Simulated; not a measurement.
# O8Er3Li4, PBE: a self-consistent calculation at fixed positions

Program: an electronic-structure code (development build), plane waves with its own PAW datasets. The cell is a crystal's, with a point defect. It was generated, and needn't be a real material.

## Input

Lengths are in Å, energies in eV and positions fractional. Keys for the starting density, mixing and convergence are left out.

```yaml
crystal:
  lattice:
    - [6.200915, 0.090087, -0.03222]
    - [0.091356, 6.067465, -0.015451]
    - [-3.023713, -0.057077, 5.40153]
  atoms:
    - { symbol: O, position: [0.462743, 0.388531, 0.26745] }
    - { symbol: O, position: [0.55417, 0.88864, 0.208272] }
    - { symbol: O, position: [0.530752, 0.600887, 0.718644] }
    - { symbol: O, position: [0.453946, 0.117003, 0.775227] }
    - { symbol: O, position: [0.014103, 0.161328, 0.189904] }
    - { symbol: O, position: [0.046186, 0.638665, 0.36296] }
    - { symbol: O, position: [0.012094, 0.857383, 0.839331] }
    - { symbol: O, position: [0.983463, 0.338405, 0.666221] }
    - { symbol: Er, position: [0.235436, 0.126942, 0.98623] }
    - { symbol: Er, position: [0.757204, 0.635305, 0.532495] }
    - { symbol: Er, position: [0.262872, 0.355744, 0.495298] }
    - { symbol: Li, position: [0.298276, 0.646731, 0.02729] }
    - { symbol: Li, position: [0.717748, 0.142301, 0.450069] }
    - { symbol: Li, position: [0.70889, 0.37521, 0.943463] }
    - { symbol: Li, position: [0.295444, 0.860737, 0.554947] }
kpoints:
  mp_grid: { grid: [4, 3, 4], shift: [0.0, 0.5, 0.0] }
magnetization:
  spin_polarized: false
scf:
  occupations: { method: fermi_dirac }
  lower_state_search: "off"
hamiltonian:
  pseudopotentials: { kind: paw }
  xc: pbe
basis:
  ecutwfc: 420
```

## Result

- Free energy: -41627.5976 eV per cell, -2775.1732 eV per atom (its zero depends on the PAW datasets)
- Energy extrapolated to zero smearing: -41626.8708 eV per cell
- Valence electrons: 126
- k-points at the start of the run: 26
- Spin: not polarised

Electrons near each atom are the smooth valence density's integral over a sphere (radii in Å: O 0.95, Er 1.40, Li 1.40). The spheres may overlap, only waves up to 11 Å⁻¹ are summed, and the values aren't ionic charges.

| Atom | Electrons |
|---|---|
| O 1 | 5.65 |
| O 2 | 5.54 |
| O 3 | 5.62 |
| O 4 | 5.59 |
| O 5 | 5.53 |
| O 6 | 5.53 |
| O 7 | 5.60 |
| O 8 | 5.65 |
| Er 9 | 20.26 |
| Er 10 | 20.11 |
| Er 11 | 20.46 |
| Li 12 | 3.08 |
| Li 13 | 3.20 |
| Li 14 | 3.13 |
| Li 15 | 3.21 |

Long-wave Fourier components of the smooth valence density, as its integral over the cell times exp(-iG·r), in electrons:

| h k l | d, Å | Re | Im |
|---|---|---|---|
| 0 1 0 | 6.065 | -11.6 | -15.6 |
| 1 0 0 | 5.394 | -0.94 | -20.4 |
| 0 0 1 | 5.386 | -19.0 | 5.49 |
| 1 0 -1 | 5.351 | 3.57 | -18.0 |
| 1 1 0 | 4.078 | -31.8 | -12.4 |
| 1 1 -1 | 4.070 | 8.53 | -12.3 |
| 0 1 -1 | 4.037 | 39.8 | -9.50 |
| 0 1 1 | 4.018 | 34.7 | -11.5 |
| 1 -1 0 | 3.985 | 35.7 | -11.9 |
| 1 -1 -1 | 3.958 | -17.9 | -12.1 |
| 1 0 1 | 3.119 | -2.32 | -13.8 |
| 2 0 -1 | 3.099 | 18.6 | -3.18 |
| 1 0 -2 | 3.095 | -1.18 | -18.0 |
| 0 2 0 | 3.033 | -9.53 | -14.6 |

This state isn't known to be the ground state.
